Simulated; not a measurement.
# Os2Al2Sr3, r2SCAN: a self-consistent calculation at fixed positions

Program: an electronic-structure code (development build), plane waves with its own PAW datasets. The cell is a known structure type with other elements put in, at an estimated volume. It was generated, and needn't be a real material.

## Input

Lengths are in Å, energies in eV and positions fractional. Keys for the starting density, mixing and convergence are left out.

```yaml
crystal:
  lattice:
    - [0.0, 0.0, 4.77714]
    - [4.029629, 0.0, 0.0]
    - [2.014815, 9.401313, -2.38857]
  atoms:
    - { symbol: Os, position: [0.361, 0.639, 0.722] }
    - { symbol: Os, position: [0.639, 0.361, 0.278] }
    - { symbol: Al, position: [0.434, 0.066, 0.868] }
    - { symbol: Al, position: [0.566, 0.934, 0.132] }
    - { symbol: Sr, position: [0.0, 0.5, 0.0] }
    - { symbol: Sr, position: [0.185, 0.815, 0.37] }
    - { symbol: Sr, position: [0.815, 0.185, 0.63] }
kpoints:
  mp_grid: { grid: [4, 5, 2], shift: [0.0, 0.0, 0.5] }
magnetization:
  spin_polarized: false
scf:
  occupations: { method: gaussian, width: 0.0235 }
  lower_state_search: "off"
hamiltonian:
  pseudopotentials: { kind: paw }
  xc: r2scan
basis:
  ecutwfc: 500
```

## Result

- Free energy: -34539.4924 eV per cell, -4934.2132 eV per atom (its zero depends on the PAW datasets)
- Energy extrapolated to zero smearing: -34539.4916 eV per cell
- Valence electrons: 68
- k-points at the start of the run: 20
- Spin: not polarised

Electrons near each atom are the smooth valence density's integral over a sphere (radii in Å: Os 1.40, Al 1.40, Sr 1.40). The spheres may overlap, only waves up to 11 Å⁻¹ are summed, and the values aren't ionic charges.

| Atom | Electrons |
|---|---|
| Os 1 | 14.83 |
| Os 2 | 14.83 |
| Al 3 | 2.44 |
| Al 4 | 2.44 |
| Sr 5 | 8.05 |
| Sr 6 | 8.08 |
| Sr 7 | 8.08 |

Long-wave Fourier components of the smooth valence density, as its integral over the cell times exp(-iG·r), in electrons:

| h k l | d, Å | Re | Im |
|---|---|---|---|
| 0 0 1 | 9.401 | -5.15 | 0.00 |
| 0 0 2 | 4.701 | -18.3 | 0.00 |
| 1 0 0 | 4.630 | -6.90 | 0.00 |
| 1 0 -1 | 4.630 | -6.90 | 0.00 |
| 0 1 0 | 3.940 | -14.0 | 0.00 |
| 0 1 1 | 3.940 | -14.0 | 0.00 |
| 1 0 1 | 3.799 | 13.4 | 0.00 |
| 1 0 -2 | 3.799 | 13.4 | 0.00 |
| 0 1 2 | 3.389 | 3.02 | 0.00 |
| 0 1 -1 | 3.389 | 3.02 | 0.00 |
| 0 0 3 | 3.134 | 20.8 | 0.00 |
| 1 1 0 | 3.080 | 22.3 | 0.00 |
| 1 -1 -1 | 3.080 | 22.3 | 0.00 |
| 1 0 2 | 2.955 | 19.3 | 0.00 |

This state isn't known to be the ground state.
